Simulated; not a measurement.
# IrO6Ba2Sr, PBE: a self-consistent calculation at fixed positions

Program: an electronic-structure code (development build), plane waves with its own PAW datasets. The cell matches entry 4030607 of the Crystallography Open Database, at 1.029 times its volume per atom.

## Input

Lengths are in Å, energies in eV and positions fractional. Keys for the starting density, mixing and convergence are left out.

```yaml
crystal:
  lattice:
    - [6.083499, 0.0, 0.0]
    - [2.997504, 5.293765, 0.0]
    - [2.997504, 1.747393, 4.997052]
  atoms:
    - { symbol: Ir, position: [0.5, 0.5, 0.5] }
    - { symbol: O, position: [0.7222, 0.7222, 0.2747] }
    - { symbol: O, position: [0.2747, 0.7222, 0.7222] }
    - { symbol: O, position: [0.7222, 0.2747, 0.7222] }
    - { symbol: O, position: [0.2778, 0.2778, 0.7253] }
    - { symbol: O, position: [0.2778, 0.7253, 0.2778] }
    - { symbol: O, position: [0.7253, 0.2778, 0.2778] }
    - { symbol: Ba, position: [0.2505, 0.2505, 0.2505] }
    - { symbol: Ba, position: [0.7495, 0.7495, 0.7495] }
    - { symbol: Sr, position: [0.0, 0.0, 0.0] }
kpoints:
  mp_grid: { grid: [4, 4, 4], shift: [0.5, 0.5, 0.5] }
magnetization:
  spin_polarized: false
scf:
  occupations: { method: fermi_dirac }
  lower_state_search: "off"
hamiltonian:
  pseudopotentials: { kind: paw }
  xc: pbe
basis:
  ecutwfc: 420
```

## Result

- Free energy: -30788.9054 eV per cell, -3078.8905 eV per atom (its zero depends on the PAW datasets)
- Energy extrapolated to zero smearing: -30788.7721 eV per cell
- Valence electrons: 83
- k-points at the start of the run: 10
- Spin: not polarised

Electrons near each atom are the smooth valence density's integral over a sphere (radii in Å: Ir 1.40, O 0.95, Ba 1.40, Sr 1.40). The spheres may overlap, only waves up to 11 Å⁻¹ are summed, and the values aren't ionic charges.

| Atom | Electrons |
|---|---|
| Ir 1 | 16.98 |
| O 2 | 5.67 |
| O 3 | 5.67 |
| O 4 | 5.67 |
| O 5 | 5.67 |
| O 6 | 5.67 |
| O 7 | 5.67 |
| Ba 8 | 7.31 |
| Ba 9 | 7.31 |
| Sr 10 | 8.27 |

Long-wave Fourier components of the smooth valence density, as its integral over the cell times exp(-iG·r), in electrons:

| h k l | d, Å | Re | Im |
|---|---|---|---|
| 0 0 1 | 4.997 | -11.8 | 0.00 |
| 0 1 0 | 4.997 | -11.8 | 0.00 |
| 1 0 0 | 4.997 | -11.8 | 0.00 |
| 1 1 1 | 4.949 | -12.4 | 0.00 |
| 1 0 1 | 4.317 | 19.2 | 0.00 |
| 1 1 0 | 4.317 | 19.2 | 0.00 |
| 0 1 1 | 4.317 | 19.2 | 0.00 |
| 0 1 -1 | 3.064 | 13.5 | 0.00 |
| 1 -1 0 | 3.064 | 13.5 | 0.00 |
| 1 0 -1 | 3.064 | 13.5 | 0.00 |
| 1 1 2 | 3.042 | 13.6 | 0.00 |
| 1 2 1 | 3.042 | 13.6 | 0.00 |
| 2 1 1 | 3.042 | 13.6 | 0.00 |
| 1 1 -1 | 2.612 | -3.03 | 0.00 |

This state isn't known to be the ground state.
